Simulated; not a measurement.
# BeRh, a composed functional: a self-consistent calculation at fixed positions

Program: an electronic-structure code (development build), plane waves with its own PAW datasets. The cell is a known structure type with other elements put in, at an estimated volume. It was generated, and needn't be a real material.

## Input

Lengths are in Å, energies in eV and positions fractional. Keys for the starting density, mixing and convergence are left out.

```yaml
crystal:
  lattice:
    - [2.678501, 0.0, 0.0]
    - [0.0, 2.678501, 0.0]
    - [0.0, 0.0, 2.678501]
  atoms:
    - { symbol: Be, position: [0.0, 0.0, 0.0] }
    - { symbol: Rh, position: [0.5, 0.5, 0.5] }
kpoints:
  mp_grid: { grid: [7, 7, 7], shift: [0.5, 0.5, 0.5] }
magnetization:
  spin_polarized: false
scf:
  occupations: { method: cold, width: 0.1164 }
  lower_state_search: "off"
hamiltonian:
  pseudopotentials: { kind: paw }
  xc: { exchange: { pbe: 0.41, b88: 0.59 }, correlation: pbe }
basis:
  ecutwfc: 420
```

## Result

- Free energy: -6506.9347 eV per cell, -3253.4673 eV per atom (its zero depends on the PAW datasets)
- Energy extrapolated to zero smearing: -6506.9343 eV per cell
- Valence electrons: 19
- k-points at the start of the run: 20
- Spin: not polarised

Electrons near each atom are the smooth valence density's integral over a sphere (radii in Å: Be 1.31, Rh 1.40). The spheres may overlap, only waves up to 11 Å⁻¹ are summed, and the values aren't ionic charges.

| Atom | Electrons |
|---|---|
| Be 1 | 2.85 |
| Rh 2 | 16.84 |

Long-wave Fourier components of the smooth valence density, as its integral over the cell times exp(-iG·r), in electrons:

| h k l | d, Å | Re | Im |
|---|---|---|---|
| 0 0 1 | 2.679 | -9.21 | 0.00 |
| 0 1 0 | 2.679 | -9.21 | 0.00 |
| 1 0 0 | 2.679 | -9.21 | 0.00 |
| 0 1 1 | 1.894 | 6.10 | 0.00 |
| 0 1 -1 | 1.894 | 6.10 | 0.00 |
| 1 0 1 | 1.894 | 6.10 | 0.00 |
| 1 0 -1 | 1.894 | 6.10 | 0.00 |
| 1 1 0 | 1.894 | 6.10 | 0.00 |
| 1 -1 0 | 1.894 | 6.10 | 0.00 |
| 1 1 1 | 1.546 | -4.15 | 0.00 |
| 1 1 -1 | 1.546 | -4.15 | 0.00 |
| 1 -1 1 | 1.546 | -4.15 | 0.00 |
| 1 -1 -1 | 1.546 | -4.15 | 0.00 |
| 0 0 2 | 1.339 | 2.67 | 0.00 |

This state isn't known to be the ground state.
